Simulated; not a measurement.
# HgPd3Si, a composed functional: a self-consistent calculation at fixed positions

Program: an electronic-structure code (development build), plane waves with its own PAW datasets. The cell is a known structure type with other elements put in, then strained and with its atoms displaced. It was generated, and needn't be a real material.

## Input

Lengths are in Å, energies in eV and positions fractional. Keys for the starting density, mixing and convergence are left out.

```yaml
crystal:
  lattice:
    - [4.218661, -0.051762, 0.070588]
    - [-0.051762, 4.253103, -0.016249]
    - [0.070588, -0.016249, 4.301497]
  atoms:
    - { symbol: Hg, position: [0.030153, 0.014973, 0.974475] }
    - { symbol: Pd, position: [0.085062, 0.494312, 0.527681] }
    - { symbol: Pd, position: [0.472018, 0.992985, 0.44724] }
    - { symbol: Pd, position: [0.497415, 0.496609, 0.020402] }
    - { symbol: Si, position: [0.544248, 0.493151, 0.523438] }
kpoints:
  mp_grid: { grid: [4, 4, 4], shift: [0.5, 0.0, 0.0] }
magnetization:
  spin_polarized: false
scf:
  occupations: { method: fermi_dirac, width: 0.0381 }
  lower_state_search: "off"
hamiltonian:
  pseudopotentials: { kind: paw }
  xc:
    exchange: { pbe: { weight: 1.0, kappa: 1.217, mu: 0.137 } }
    correlation: lyp
basis:
  ecutwfc: 420
```

## Result

- Free energy: -35010.4907 eV per cell, -7002.0981 eV per atom (its zero depends on the PAW datasets)
- Energy extrapolated to zero smearing: -35010.4870 eV per cell
- Valence electrons: 78
- k-points at the start of the run: 32
- Spin: not polarised

Electrons near each atom are the smooth valence density's integral over a sphere (radii in Å: Hg 1.40, Pd 1.40, Si 1.40). The spheres may overlap, only waves up to 11 Å⁻¹ are summed, and the values aren't ionic charges.

| Atom | Electrons |
|---|---|
| Hg 1 | 18.59 |
| Pd 2 | 17.88 |
| Pd 3 | 17.73 |
| Pd 4 | 17.72 |
| Si 5 | 5.91 |

Long-wave Fourier components of the smooth valence density, as its integral over the cell times exp(-iG·r), in electrons:

| h k l | d, Å | Re | Im |
|---|---|---|---|
| 0 0 1 | 4.300 | -0.20 | -1.22 |
| 0 1 0 | 4.252 | -0.95 | -1.74 |
| 1 0 0 | 4.216 | -2.86 | -12.4 |
| 1 0 1 | 3.061 | 3.37 | 14.0 |
| 0 1 -1 | 3.034 | 1.89 | 1.07 |
| 1 -1 0 | 3.031 | 3.83 | 3.22 |
| 0 1 1 | 3.013 | 2.67 | -3.94 |
| 1 0 -1 | 2.962 | 1.86 | -3.69 |
| 1 1 0 | 2.958 | 3.03 | -0.22 |
| 1 -1 1 | 2.511 | 35.8 | -2.74 |
| 1 1 1 | 2.458 | 35.0 | -2.99 |
| 1 -1 -1 | 2.444 | 37.1 | -7.00 |
| 1 1 -1 | 2.417 | 36.3 | -6.88 |
| 0 0 2 | 2.150 | 30.5 | 2.84 |

This state isn't known to be the ground state.
